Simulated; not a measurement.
# In2Sb4Se8Br2, a composed functional: a self-consistent calculation at fixed positions

Program: an electronic-structure code (development build), plane waves with its own PAW datasets. The cell is strained, with displaced atoms. It was generated, and needn't be a real material.

## Input

Lengths are in Å, energies in eV and positions fractional. Keys for the starting density, mixing and convergence are left out.

```yaml
crystal:
  lattice:
    - [0.015555, 3.961566, -0.010857]
    - [10.320406, -1.940416, -0.207908]
    - [-4.504743, 1.99086, -9.997619]
  atoms:
    - { symbol: In, position: [0.331497, 0.11482, 0.436746] }
    - { symbol: In, position: [0.653189, 0.87949, 0.556907] }
    - { symbol: Sb, position: [0.049398, 0.316515, 0.219676] }
    - { symbol: Sb, position: [0.941497, 0.681926, 0.780859] }
    - { symbol: Sb, position: [0.30957, 0.689744, 0.091305] }
    - { symbol: Sb, position: [0.708928, 0.318475, 0.907165] }
    - { symbol: Se, position: [0.213044, 0.077619, 0.655402] }
    - { symbol: Se, position: [0.786977, 0.925092, 0.349408] }
    - { symbol: Se, position: [0.686835, 0.496537, 0.141692] }
    - { symbol: Se, position: [0.326272, 0.49972, 0.856148] }
    - { symbol: Se, position: [0.474048, 0.137117, 0.210912] }
    - { symbol: Se, position: [0.542197, 0.86156, 0.785633] }
    - { symbol: Se, position: [0.09223, 0.169082, 0.976464] }
    - { symbol: Se, position: [0.896059, 0.829582, 0.025986] }
    - { symbol: Br, position: [0.888099, 0.328813, 0.537517] }
    - { symbol: Br, position: [0.098872, 0.672527, 0.468803] }
kpoints:
  mp_grid: { grid: [5, 2, 2], shift: [0.0, 0.5, 0.5] }
magnetization:
  spin_polarized: false
scf:
  occupations: { method: fermi_dirac }
  lower_state_search: "off"
hamiltonian:
  pseudopotentials: { kind: paw }
  xc: { exchange: r2scan, correlation: pbesol }
basis:
  ecutwfc: 500
```

## Result

- Free energy: -86753.4685 eV per cell, -5422.0918 eV per atom (its zero depends on the PAW datasets)
- Energy extrapolated to zero smearing: -86753.4684 eV per cell
- Valence electrons: 228
- k-points at the start of the run: 10
- Spin: not polarised

Electrons near each atom are the smooth valence density's integral over a sphere (radii in Å: In 1.40, Sb 1.40, Se 1.40, Br 1.40). The spheres may overlap, only waves up to 11 Å⁻¹ are summed, and the values aren't ionic charges.

| Atom | Electrons |
|---|---|
| In 1 | 11.41 |
| In 2 | 11.42 |
| Sb 3 | 12.98 |
| Sb 4 | 12.97 |
| Sb 5 | 12.95 |
| Sb 6 | 12.93 |
| Se 7 | 15.14 |
| Se 8 | 15.20 |
| Se 9 | 15.13 |
| Se 10 | 15.12 |
| Se 11 | 15.12 |
| Se 12 | 15.10 |
| Se 13 | 15.10 |
| Se 14 | 15.13 |
| Br 15 | 6.12 |
| Br 16 | 6.14 |

Long-wave Fourier components of the smooth valence density, as its integral over the cell times exp(-iG·r), in electrons:

| h k l | d, Å | Re | Im |
|---|---|---|---|
| 0 0 1 | 10.083 | 32.6 | 0.16 |
| 0 1 0 | 9.500 | 20.6 | 0.09 |
| 0 1 -1 | 8.868 | -15.7 | 0.57 |
| 0 1 1 | 5.861 | -54.2 | -1.64 |
| 0 1 -2 | 5.421 | 3.16 | 1.19 |
| 0 2 -1 | 5.146 | -15.3 | 0.14 |
| 0 0 2 | 5.042 | -2.15 | -0.37 |
| 0 2 0 | 4.750 | -11.1 | 0.98 |
| 0 2 -2 | 4.434 | 0.46 | -1.16 |
| 1 0 0 | 3.869 | 1.43 | 3.18 |
| 0 1 2 | 3.869 | 8.49 | 1.12 |
| 1 -1 1 | 3.863 | 3.03 | 2.34 |
| 0 2 1 | 3.765 | -22.6 | 0.19 |
| 1 0 1 | 3.763 | 15.5 | 1.28 |

This state isn't known to be the ground state.
